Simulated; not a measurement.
# BC2H3, r2SCAN: a self-consistent calculation at fixed positions

Program: an electronic-structure code (development build), plane waves with its own PAW datasets. The system is an isolated atom, molecule or cluster in a periodic box.

## Input

Lengths are in Å, energies in eV and positions fractional. Keys for the starting density, mixing and convergence are left out.

```yaml
crystal:
  lattice:
    - [12.532176, 0.0, 0.0]
    - [0.0, 13.028516, 0.0]
    - [0.0, 0.0, 13.261458]
  atoms:
    - { symbol: B, position: [0.436436303, 0.426728641, 0.565161652] }
    - { symbol: C, position: [0.487802287, 0.48612983, 0.48294091] }
    - { symbol: C, position: [0.541608735, 0.536323415, 0.418874353] }
    - { symbol: H, position: [0.397661379, 0.382511904, 0.624207052] }
    - { symbol: H, position: [0.524137019, 0.617488096, 0.404775848] }
    - { symbol: H, position: [0.602338621, 0.499629219, 0.375792948] }
kpoints:
  mp_grid: { grid: [1, 1, 1], shift: [0.0, 0.0, 0.0] }
magnetization:
  spin_polarized: false
scf:
  occupations: { method: fermi_dirac }
  lower_state_search: "off"
hamiltonian:
  pseudopotentials: { kind: paw }
  xc: r2scan
basis:
  ecutwfc: 500
```

## Result

- Free energy: -703.7421 eV per cell, -117.2903 eV per atom (its zero depends on the PAW datasets)
- Energy extrapolated to zero smearing: -703.7419 eV per cell
- Valence electrons: 14
- k-points at the start of the run: 1
- Spin: not polarised

Electrons near each atom are the smooth valence density's integral over a sphere (radii in Å: B 1.15, C 1.06, H 0.66). The spheres may overlap, only waves up to 11 Å⁻¹ are summed, and the values aren't ionic charges.

| Atom | Electrons |
|---|---|
| B 1 | 3.11 |
| C 2 | 4.41 |
| C 3 | 4.69 |
| H 4 | 0.86 |
| H 5 | 0.86 |
| H 6 | 0.90 |

Long-wave Fourier components of the smooth valence density, as its integral over the cell times exp(-iG·r), in electrons:

| h k l | d, Å | Re | Im |
|---|---|---|---|
| 0 0 1 | 13.261 | -12.1 | -1.70 |
| 0 1 0 | 13.028 | -12.6 | -0.74 |
| 1 0 0 | 12.532 | -12.8 | -0.28 |
| 0 1 1 | 9.294 | 12.6 | 2.41 |
| 0 1 -1 | 9.294 | 9.40 | -1.14 |
| 1 0 1 | 9.108 | 12.8 | 2.00 |
| 1 0 -1 | 9.108 | 9.43 | -1.40 |
| 1 1 0 | 9.032 | 10.4 | 0.61 |
| 1 -1 0 | 9.032 | 12.7 | -0.45 |
| 1 1 1 | 7.465 | -12.1 | -2.62 |
| 1 1 -1 | 7.465 | -6.31 | 1.37 |
| 1 -1 1 | 7.465 | -11.1 | -1.13 |
| 1 -1 -1 | 7.465 | -11.0 | 1.81 |
| 0 0 2 | 6.631 | 7.56 | 2.76 |

This state isn't known to be the ground state.
